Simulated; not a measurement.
# RuZr, r2SCAN with spin-orbit coupling: a self-consistent calculation at fixed positions

Program: an electronic-structure code (development build), plane waves with its own PAW datasets. The cell matches entry 1527321 of the Crystallography Open Database, at 1.003 times its volume per atom.

## Input

Lengths are in Å, energies in eV and positions fractional. Keys for the starting density, mixing and convergence are left out.

```yaml
crystal:
  lattice:
    - [3.256067, 0.0, 0.0]
    - [0.0, 3.256067, 0.0]
    - [0.0, 0.0, 3.256067]
  atoms:
    - { symbol: Ru, position: [0.0, 0.0, 0.0], spin: 2, spin_axis: [1.0, 0.0, 0.0] }
    - { symbol: Zr, position: [0.5, 0.5, 0.5] }
kpoints:
  mp_grid: { grid: [6, 6, 6], shift: [0.0, 0.0, 0.0] }
magnetization:
  noncollinear: true
  spin_orbit: true
scf:
  occupations: { method: gaussian, width: 0.2672 }
hamiltonian:
  pseudopotentials: { kind: paw_fr }
  xc: r2scan
basis:
  ecutwfc: 500
```

## Result

- Free energy: -10075.6343 eV per cell, -5037.8171 eV per atom (its zero depends on the PAW datasets)
- Energy extrapolated to zero smearing: -10075.6146 eV per cell
- Valence electrons: 28
- k-points at the start of the run: 40
- Spin: spinor wavefunctions, with every site's spin moment under 0.01 μB

Electrons near each atom are the smooth valence density's integral over a sphere (radii in Å: Ru 1.40, Zr 1.40). The spheres may overlap, only waves up to 11 Å⁻¹ are summed, and the values aren't ionic charges.

| Atom | Electrons |
|---|---|
| Ru 1 | 15.26 |
| Zr 2 | 10.16 |

Long-wave Fourier components of the smooth valence density, as its integral over the cell times exp(-iG·r), in electrons:

| h k l | d, Å | Re | Im |
|---|---|---|---|
| 0 0 1 | 3.256 | 3.93 | 0.00 |
| 0 1 0 | 3.256 | 3.93 | 0.00 |
| 1 0 0 | 3.256 | 3.93 | 0.00 |
| 0 1 1 | 2.302 | 11.2 | 0.00 |
| 0 1 -1 | 2.302 | 11.2 | 0.00 |
| 1 0 1 | 2.302 | 11.2 | 0.00 |
| 1 0 -1 | 2.302 | 11.2 | 0.00 |
| 1 1 0 | 2.302 | 11.2 | 0.00 |
| 1 -1 0 | 2.302 | 11.2 | 0.00 |
| 1 1 1 | 1.880 | 2.33 | 0.00 |
| 1 1 -1 | 1.880 | 2.33 | 0.00 |
| 1 -1 1 | 1.880 | 2.33 | 0.00 |
| 1 -1 -1 | 1.880 | 2.33 | 0.00 |
| 0 0 2 | 1.628 | 5.64 | 0.00 |

This state isn't known to be the ground state.
